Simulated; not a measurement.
# Si2Cl6, PBE: a self-consistent calculation at fixed positions

Program: an electronic-structure code (development build), plane waves with its own PAW datasets. The cell is a known structure type with other elements put in, at an estimated volume. It was generated, and needn't be a real material.

## Input

Lengths are in Å, energies in eV and positions fractional. Keys for the starting density, mixing and convergence are left out.

```yaml
crystal:
  lattice:
    - [6.25836, 0.0, 0.0]
    - [-3.12918, 5.419902, 0.0]
    - [0.0, 0.0, 6.592544]
  atoms:
    - { symbol: Si, position: [0.3333, 0.6667, 0.25] }
    - { symbol: Si, position: [0.6666, 0.3333, 0.75] }
    - { symbol: Cl, position: [0.0393, 0.357, 0.25] }
    - { symbol: Cl, position: [0.6823, 0.0393, 0.75] }
    - { symbol: Cl, position: [0.643, 0.6823, 0.25] }
    - { symbol: Cl, position: [0.9607, 0.643, 0.75] }
    - { symbol: Cl, position: [0.3177, 0.9607, 0.25] }
    - { symbol: Cl, position: [0.357, 0.3177, 0.75] }
kpoints:
  mp_grid: { grid: [4, 4, 3], shift: [0.0, 0.0, 0.5] }
magnetization:
  spin_polarized: false
scf:
  occupations: { method: fermi_dirac }
  lower_state_search: "off"
hamiltonian:
  pseudopotentials: { kind: paw }
  xc: pbe
basis:
  ecutwfc: 420
```

## Result

- Free energy: -7750.7758 eV per cell, -968.8470 eV per atom (its zero depends on the PAW datasets)
- Energy extrapolated to zero smearing: -7750.6720 eV per cell
- Valence electrons: 50
- k-points at the start of the run: 20
- Spin: not polarised

Electrons near each atom are the smooth valence density's integral over a sphere (radii in Å: Si 1.40, Cl 1.28). The spheres may overlap, only waves up to 11 Å⁻¹ are summed, and the values aren't ionic charges.

| Atom | Electrons |
|---|---|
| Si 1 | 5.00 |
| Si 2 | 5.00 |
| Cl 3 | 6.39 |
| Cl 4 | 6.39 |
| Cl 5 | 6.39 |
| Cl 6 | 6.39 |
| Cl 7 | 6.39 |
| Cl 8 | 6.39 |

Long-wave Fourier components of the smooth valence density, as its integral over the cell times exp(-iG·r), in electrons:

| h k l | d, Å | Re | Im |
|---|---|---|---|
| 0 1 0 | 5.420 | -3.37 | 0.00 |
| 1 0 0 | 5.420 | -3.37 | 0.00 |
| 1 -1 0 | 5.420 | -3.37 | 0.00 |
| 0 1 1 | 4.187 | 7.06 | 0.00 |
| 0 1 -1 | 4.187 | -7.06 | 0.00 |
| 1 0 1 | 4.187 | -7.06 | 0.00 |
| 1 0 -1 | 4.187 | 7.06 | 0.00 |
| 1 -1 1 | 4.187 | 7.06 | 0.00 |
| 1 -1 -1 | 4.187 | -7.06 | 0.00 |
| 0 0 2 | 3.296 | -25.8 | 0.00 |
| 1 1 0 | 3.129 | -8.22 | 0.00 |
| 1 -2 0 | 3.129 | -8.22 | 0.00 |
| 2 -1 0 | 3.129 | -8.22 | 0.00 |
| 1 1 1 | 2.827 | -15.8 | 0.00 |

This state isn't known to be the ground state.
